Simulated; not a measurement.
# Tl2La2C2, PBE: a self-consistent calculation at fixed positions

Program: an electronic-structure code (development build), plane waves with its own PAW datasets. The cell is a known structure type with other elements put in, then strained and with its atoms displaced. It was generated, and needn't be a real material.

## Input

Lengths are in Å, energies in eV and positions fractional. Keys for the starting density, mixing and convergence are left out.

```yaml
crystal:
  lattice:
    - [0.027394, 3.621694, 0.0425]
    - [6.14857, -1.762165, -0.037821]
    - [1.725174, -0.057235, -5.539309]
  atoms:
    - { symbol: Tl, position: [0.393481, 0.71051, 0.88775] }
    - { symbol: Tl, position: [0.63416, 0.257133, 0.17803] }
    - { symbol: La, position: [0.211946, 0.236899, 0.635667] }
    - { symbol: La, position: [0.917109, 0.735361, 0.384137] }
    - { symbol: C, position: [0.73263, 0.491896, 0.731676] }
    - { symbol: C, position: [0.199453, 0.496643, 0.29172] }
kpoints:
  mp_grid: { grid: [5, 3, 3], shift: [0.5, 0.0, 0.5] }
magnetization:
  spin_polarized: false
scf:
  occupations: { method: methfessel_paxton, width: 0.0224 }
  lower_state_search: "off"
hamiltonian:
  pseudopotentials: { kind: paw }
  xc: pbe
basis:
  ecutwfc: 420
```

## Result

- Free energy: -35887.4594 eV per cell, -5981.2432 eV per atom (its zero depends on the PAW datasets)
- Energy extrapolated to zero smearing: -35887.4594 eV per cell
- Valence electrons: 56
- k-points at the start of the run: 23
- Spin: not polarised

Electrons near each atom are the smooth valence density's integral over a sphere (radii in Å: Tl 1.40, La 1.40, C 1.06). The spheres may overlap, only waves up to 11 Å⁻¹ are summed, and the values aren't ionic charges.

| Atom | Electrons |
|---|---|
| Tl 1 | 11.42 |
| Tl 2 | 11.43 |
| La 3 | 8.57 |
| La 4 | 8.65 |
| C 5 | 3.77 |
| C 6 | 3.84 |

Long-wave Fourier components of the smooth valence density, as its integral over the cell times exp(-iG·r), in electrons:

| h k l | d, Å | Re | Im |
|---|---|---|---|
| 0 1 0 | 5.878 | -10.4 | -0.57 |
| 0 0 1 | 5.533 | 0.12 | -1.84 |
| 0 1 1 | 4.814 | -5.51 | 2.01 |
| 0 1 -1 | 3.534 | 4.69 | 2.47 |
| 1 0 0 | 3.482 | -5.50 | -1.32 |
| 1 -1 0 | 3.439 | -2.64 | -2.23 |
| 1 -1 -1 | 3.078 | -1.46 | -0.67 |
| 1 0 1 | 3.038 | -2.59 | -1.69 |
| 0 2 1 | 2.994 | -0.67 | 0.66 |
| 0 2 0 | 2.939 | -15.6 | -3.61 |
| 1 0 -1 | 2.864 | -15.6 | 2.19 |
| 0 1 2 | 2.855 | -14.7 | 3.50 |
| 1 -1 1 | 2.785 | -13.3 | 8.99 |
| 0 0 2 | 2.767 | -7.18 | 1.93 |

This state isn't known to be the ground state.
